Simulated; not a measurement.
# TbGe2Co2, PBE: a self-consistent calculation at fixed positions

Program: an electronic-structure code (development build), plane waves with its own PAW datasets. The cell matches entry 1006162 of the Crystallography Open Database, at 0.980 times its volume per atom.

## Input

Lengths are in Å, energies in eV and positions fractional. Keys for the starting density, mixing and convergence are left out.

```yaml
crystal:
  lattice:
    - [-1.97607136, 1.97607136, 5.01839685]
    - [1.97607136, -1.97607136, 5.01839685]
    - [1.97607136, 1.97607136, -5.01839685]
  atoms:
    - { symbol: Tb, position: [0.0, 0.0, 0.0] }
    - { symbol: Ge, position: [0.3725, 0.3725, 0.0] }
    - { symbol: Ge, position: [0.6275, 0.6275, 0.0] }
    - { symbol: Co, position: [0.75, 0.25, 0.5] }
    - { symbol: Co, position: [0.25, 0.75, 0.5] }
kpoints:
  mp_grid: { grid: [5, 5, 6], shift: [0.0, 0.0, 0.0] }
magnetization:
  spin_polarized: true
scf:
  occupations: { method: fermi_dirac }
hamiltonian:
  pseudopotentials: { kind: paw }
  xc: pbe
basis:
  ecutwfc: 420
```

## Result

- Free energy: -28789.0476 eV per cell, -5757.8095 eV per atom (its zero depends on the PAW datasets)
- Energy extrapolated to zero smearing: -28788.9170 eV per cell
- Valence electrons: 81
- k-points at the start of the run: 48
- Spin: collinear
- Total spin moment of the cell: about 6.1 μB

Electrons near each atom are the smooth valence density's integral over a sphere (radii in Å: Tb 1.40, Ge 1.40, Co 1.39). The spheres may overlap, only waves up to 11 Å⁻¹ are summed, and the values aren't ionic charges. The spin moments are the program's own, from other spheres that don't overlap.

| Atom | Electrons | Spin moment, μB |
|---|---|---|
| Tb 1 | 16.86 | 5.87 |
| Ge 2 | 13.42 | -0.01 |
| Ge 3 | 13.42 | -0.01 |
| Co 4 | 16.93 | 0.11 |
| Co 5 | 16.93 | 0.11 |

Long-wave Fourier components of the smooth valence density, as its integral over the cell times exp(-iG·r), in electrons:

| h k l | d, Å | Re | Im |
|---|---|---|---|
| 1 1 -1 | 5.018 | -15.7 | 0.00 |
| 0 1 0 | 3.677 | -1.70 | 0.00 |
| 0 1 -1 | 3.677 | -1.70 | 0.00 |
| 1 0 0 | 3.677 | -1.70 | 0.00 |
| 1 0 -1 | 3.677 | -1.70 | 0.00 |
| 0 0 1 | 2.795 | 5.07 | 0.00 |
| 1 -1 0 | 2.795 | 5.07 | 0.00 |
| 1 2 -2 | 2.554 | 23.0 | 0.00 |
| 1 2 -1 | 2.554 | 23.0 | 0.00 |
| 2 1 -2 | 2.554 | 23.0 | 0.00 |
| 2 1 -1 | 2.554 | 23.0 | 0.00 |
| 2 2 -2 | 2.509 | 15.1 | 0.00 |
| 0 2 -1 | 2.442 | 31.3 | 0.00 |
| 1 1 0 | 2.442 | 31.3 | 0.00 |

This state isn't known to be the ground state. An open f shell has many self-consistent states, and a run often ends in a higher one.
